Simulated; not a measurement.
# LaYb2F7, PBE: a self-consistent calculation at fixed positions

Program: an electronic-structure code (development build), plane waves with its own PAW datasets. The cell is a known structure type with other elements put in, at an estimated volume. It was generated, and needn't be a real material.

## Input

Lengths are in Å, energies in eV and positions fractional. Keys for the starting density, mixing and convergence are left out.

```yaml
crystal:
  lattice:
    - [6.464324, 0.0, 0.0]
    - [0.0, 4.175866, 0.0]
    - [-2.787403, 0.0, 5.730245]
  atoms:
    - { symbol: La, position: [0.5, 0.5, 0.0] }
    - { symbol: Yb, position: [0.1922, 0.0, 0.3088] }
    - { symbol: Yb, position: [0.8078, 0.0, 0.6912] }
    - { symbol: F, position: [0.543, 0.0, 0.329] }
    - { symbol: F, position: [0.457, 0.0, 0.671] }
    - { symbol: F, position: [0.1674, 0.0, 0.9546] }
    - { symbol: F, position: [0.8326, 0.0, 0.0454] }
    - { symbol: F, position: [0.2112, 0.5, 0.2932] }
    - { symbol: F, position: [0.7888, 0.5, 0.7068] }
    - { symbol: F, position: [0.0, 0.8928, 0.5] }
kpoints:
  mp_grid: { grid: [3, 4, 3], shift: [0.0, 0.0, 0.5] }
magnetization:
  spin_polarized: false
scf:
  occupations: { method: fermi_dirac, width: 0.0967 }
  lower_state_search: "off"
hamiltonian:
  pseudopotentials: { kind: paw }
  xc: pbe
basis:
  ecutwfc: 420
```

## Result

- Free energy: -39514.0129 eV per cell, -3951.4013 eV per atom (its zero depends on the PAW datasets)
- Energy extrapolated to zero smearing: -39513.7675 eV per cell
- Valence electrons: 108
- k-points at the start of the run: 15
- Spin: not polarised

Electrons near each atom are the smooth valence density's integral over a sphere (radii in Å: La 1.40, Yb 1.40, F 0.96). The spheres may overlap, only waves up to 11 Å⁻¹ are summed, and the values aren't ionic charges.

| Atom | Electrons |
|---|---|
| La 1 | 8.07 |
| Yb 2 | 22.53 |
| Yb 3 | 22.53 |
| F 4 | 6.75 |
| F 5 | 6.75 |
| F 6 | 6.75 |
| F 7 | 6.75 |
| F 8 | 6.78 |
| F 9 | 6.78 |
| F 10 | 6.77 |

Long-wave Fourier components of the smooth valence density, as its integral over the cell times exp(-iG·r), in electrons:

| h k l | d, Å | Re | Im |
|---|---|---|---|
| 1 0 0 | 5.813 | 10.9 | 0.00 |
| 0 0 1 | 5.730 | -11.3 | 0.00 |
| 1 0 -1 | 5.441 | 34.3 | 0.00 |
| 0 1 0 | 4.176 | 49.9 | 3.95 |
| 1 0 1 | 3.404 | -41.4 | 0.00 |
| 1 1 0 | 3.392 | 13.6 | 3.70 |
| 1 -1 0 | 3.392 | 13.6 | -3.70 |
| 0 1 1 | 3.375 | -13.3 | -3.69 |
| 0 1 -1 | 3.375 | -13.3 | -3.69 |
| 1 1 -1 | 3.313 | 21.2 | -3.67 |
| 1 -1 -1 | 3.313 | 21.2 | 3.67 |
| 2 0 -1 | 3.223 | 29.4 | 0.00 |
| 1 0 -2 | 3.180 | -29.3 | 0.00 |
| 2 0 0 | 2.906 | -20.7 | 0.00 |

This state isn't known to be the ground state.
